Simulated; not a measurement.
# PdLi2O2Cu2F2, r2SCAN +U: a self-consistent calculation at fixed positions

Program: an electronic-structure code (development build), plane waves with its own PAW datasets. The cell is a stack of two films. It was generated, and needn't be a real material.

## Input

Lengths are in Å, energies in eV and positions fractional. Keys for the starting density, mixing and convergence are left out.

```yaml
crystal:
  lattice:
    - [3.652212, -0.012101, -0.005233]
    - [0.011295, -3.417693, 0.01616]
    - [-0.011993, -0.039673, 8.325383]
  atoms:
    - { symbol: Pd, position: [0.020087, 0.86325, 0.069923], spin: 1.0 }
    - { symbol: Li, position: [0.531992, 0.377228, 0.315909] }
    - { symbol: Li, position: [0.020748, 0.865251, 0.340497] }
    - { symbol: O, position: [0.028225, 0.368496, 0.438754] }
    - { symbol: O, position: [0.529885, 0.881961, 0.226506] }
    - { symbol: Cu, position: [0.318549, 0.774202, 0.648652], spin: 1.0 }
    - { symbol: Cu, position: [0.79877, 0.304407, 0.831317], spin: 1.0 }
    - { symbol: F, position: [0.56504, 0.293123, 0.627566] }
    - { symbol: F, position: [0.069323, 0.792967, 0.829114] }
kpoints:
  mp_grid: { grid: [5, 5, 2], shift: [0.0, 0.0, 0.0] }
magnetization:
  spin_polarized: true
scf:
  occupations: { method: fermi_dirac }
hamiltonian:
  pseudopotentials: { kind: paw }
  xc: r2scan
  hubbard:
    projectors: all-electron-ortho-atomic
    sites:
      - { species: Cu, l: d, u_eff: 4.45 }
      - { species: Pd, l: d, u_eff: 1.82 }
basis:
  ecutwfc: 500
```

## Result

- Free energy: -23409.2287 eV per cell, -2601.0254 eV per atom (its zero depends on the PAW datasets)
- Energy extrapolated to zero smearing: -23409.2148 eV per cell
- Valence electrons: 88
- k-points at the start of the run: 26
- Spin: collinear
- Total spin moment of the cell: about 2.0 μB

Electrons near each atom are the smooth valence density's integral over a sphere (radii in Å: Pd 1.40, Li 1.40, O 0.95, Cu 1.40, F 0.96). The spheres may overlap, only waves up to 11 Å⁻¹ are summed, and the values aren't ionic charges. The spin moments are the program's own, from other spheres that don't overlap.

| Atom | Electrons | Spin moment, μB |
|---|---|---|
| Pd 1 | 17.20 | 0.64 |
| Li 2 | 3.82 | 0.00 |
| Li 3 | 3.99 | 0.00 |
| O 4 | 5.47 | 0.67 |
| O 5 | 5.62 | 0.24 |
| Cu 6 | 19.19 | 0.09 |
| Cu 7 | 18.83 | 0.02 |
| F 8 | 6.78 | 0.05 |
| F 9 | 6.88 | 0.04 |

Long-wave Fourier components of the smooth valence density, as its integral over the cell times exp(-iG·r), in electrons:

| h k l | d, Å | Re | Im |
|---|---|---|---|
| 0 0 1 | 8.325 | 4.71 | 21.4 |
| 0 0 2 | 4.162 | -11.5 | -7.90 |
| 1 0 0 | 3.652 | 11.2 | -0.84 |
| 0 1 0 | 3.417 | 5.65 | 10.1 |
| 1 0 -1 | 3.348 | 19.2 | 14.7 |
| 1 0 1 | 3.341 | 17.2 | 9.51 |
| 0 1 1 | 3.172 | 13.6 | -5.52 |
| 0 1 -1 | 3.151 | 3.02 | 9.86 |
| 0 0 3 | 2.775 | 0.62 | -3.14 |
| 1 0 -2 | 2.749 | 31.7 | -18.5 |
| 1 0 2 | 2.741 | -8.70 | 9.56 |
| 0 1 2 | 2.654 | 24.8 | -10.6 |
| 0 1 -2 | 2.629 | -22.8 | 12.0 |
| 1 1 0 | 2.504 | 31.8 | -3.68 |

This state isn't known to be the ground state.
